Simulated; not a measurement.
# SHo, r2SCAN: a self-consistent calculation at fixed positions

Program: an electronic-structure code (development build), plane waves with its own PAW datasets. The cell matches entry 1538010 of the Crystallography Open Database, at 1.006 times its volume per atom.

## Input

Lengths are in Å, energies in eV and positions fractional. Keys for the starting density, mixing and convergence are left out.

```yaml
crystal:
  lattice:
    - [0.0, 2.73607, 2.73607]
    - [2.73607, 0.0, 2.73607]
    - [2.73607, 2.73607, 0.0]
  atoms:
    - { symbol: S, position: [0.5, 0.5, 0.5] }
    - { symbol: Ho, position: [0.0, 0.0, 0.0] }
kpoints:
  mp_grid: { grid: [6, 6, 6], shift: [0.0, 0.0, 0.0] }
magnetization:
  spin_polarized: false
scf:
  occupations: { method: fermi_dirac }
  lower_state_search: standard
hamiltonian:
  pseudopotentials: { kind: paw }
  xc: r2scan
basis:
  ecutwfc: 500
```

## Result

- Free energy: -12238.6889 eV per cell, -6119.3444 eV per atom (its zero depends on the PAW datasets)
- Energy extrapolated to zero smearing: -12238.5070 eV per cell
- Valence electrons: 27
- k-points at the start of the run: 112 (the crystal's symmetry wasn't imposed)
- Spin: not polarised

Electrons near each atom are the smooth valence density's integral over a sphere (radii in Å: S 1.32, Ho 1.40). The spheres may overlap, only waves up to 11 Å⁻¹ are summed, and the values aren't ionic charges.

| Atom | Electrons |
|---|---|
| S 1 | 5.57 |
| Ho 2 | 19.05 |

Long-wave Fourier components of the smooth valence density, as its integral over the cell times exp(-iG·r), in electrons:

| h k l | d, Å | Re | Im |
|---|---|---|---|
| 1 1 1 | 3.159 | 11.1 | 0.00 |
| 0 0 1 | 3.159 | 11.1 | 0.00 |
| 0 1 0 | 3.159 | 11.1 | 0.00 |
| 1 0 0 | 3.159 | 11.1 | 0.00 |
| 0 1 1 | 2.736 | 15.0 | 0.00 |
| 1 0 1 | 2.736 | 15.0 | 0.00 |
| 1 1 0 | 2.736 | 15.0 | 0.00 |
| 1 2 1 | 1.935 | 9.68 | 0.00 |
| 2 1 1 | 1.935 | 9.69 | 0.00 |
| 0 1 -1 | 1.935 | 9.68 | 0.00 |
| 1 0 -1 | 1.935 | 9.69 | 0.00 |
| 1 1 2 | 1.935 | 9.69 | 0.00 |
| 1 -1 0 | 1.935 | 9.68 | 0.00 |
| 0 2 1 | 1.650 | 7.06 | 0.00 |

This state isn't known to be the ground state.
